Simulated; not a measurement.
# Cd2H4O4, PBEsol: a self-consistent calculation at fixed positions

Program: an electronic-structure code (development build), plane waves with its own PAW datasets. The cell is a slab in vacuum. It was generated, and needn't be a real material.

## Input

Lengths are in Å, energies in eV and positions fractional. Keys for the starting density, mixing and convergence are left out.

```yaml
crystal:
  lattice:
    - [5.51555, 0.0, 0.0]
    - [-0.014959, -3.222852, 0.0]
    - [0.0, 0.0, 20.59919846]
  atoms:
    - { symbol: Cd, position: [0.922503, 0.911406, 0.41263742] }
    - { symbol: Cd, position: [0.418168, 0.448301, 0.50813736] }
    - { symbol: H, position: [0.931367, 0.43636, 0.50272765] }
    - { symbol: H, position: [0.433467, 0.942598, 0.41831197] }
    - { symbol: H, position: [0.904384, 0.260852, 0.58736259] }
    - { symbol: O, position: [0.518086, 0.9182, 0.58282265] }
    - { symbol: O, position: [0.780335, 0.404725, 0.47247494] }
    - { symbol: O, position: [0.301654, 0.90613, 0.44666158] }
    - { symbol: H, position: [0.060903, 0.696858, 0.57943471] }
    - { symbol: O, position: [0.0993, 0.377431, 0.58121769] }
kpoints:
  mp_grid: { grid: [3, 6, 1], shift: [0.0, 0.0, 0.0] }
magnetization:
  spin_polarized: false
scf:
  occupations: { method: fermi_dirac }
  lower_state_search: "off"
hamiltonian:
  pseudopotentials: { kind: paw }
  xc: pbesol
efield:
  axis: 3
  dipole_correction: true
  amplitude: 0.091
basis:
  ecutwfc: 420
```

## Result

- Free energy: -18668.7923 eV per cell, -1866.8792 eV per atom (its zero depends on the PAW datasets)
- Energy extrapolated to zero smearing: -18668.7122 eV per cell
- Valence electrons: 68
- k-points at the start of the run: 10
- Spin: not polarised

Electrons near each atom are the smooth valence density's integral over a sphere (radii in Å: Cd 1.40, H 0.66, O 0.95). The spheres may overlap, only waves up to 11 Å⁻¹ are summed, and the values aren't ionic charges.

| Atom | Electrons |
|---|---|
| Cd 1 | 18.79 |
| Cd 2 | 19.00 |
| H 3 | 0.89 |
| H 4 | 1.13 |
| H 5 | 0.68 |
| O 6 | 5.34 |
| O 7 | 5.78 |
| O 8 | 5.88 |
| H 9 | 0.85 |
| O 10 | 5.76 |

Long-wave Fourier components of the smooth valence density, as its integral over the cell times exp(-iG·r), in electrons:

| h k l | d, Å | Re | Im |
|---|---|---|---|
| 0 0 1 | 20.599 | -62.0 | -5.84 |
| 0 0 2 | 10.300 | 46.2 | 9.77 |
| 0 0 3 | 6.866 | -25.7 | -10.8 |
| 1 0 0 | 5.516 | -0.30 | -2.68 |
| 1 0 1 | 5.328 | 7.26 | -4.72 |
| 1 0 -1 | 5.328 | -2.53 | 11.3 |
| 0 0 4 | 5.150 | 6.68 | 8.98 |
| 1 0 2 | 4.862 | -16.0 | 8.62 |
| 1 0 -2 | 4.862 | 0.50 | -18.2 |
| 1 0 3 | 4.300 | 23.4 | -8.26 |
| 1 0 -3 | 4.300 | 5.21 | 21.2 |
| 0 0 5 | 4.120 | 6.16 | -5.41 |
| 1 0 4 | 3.764 | -27.2 | 4.49 |
| 1 0 -4 | 3.764 | -12.1 | -19.4 |

This state isn't known to be the ground state.
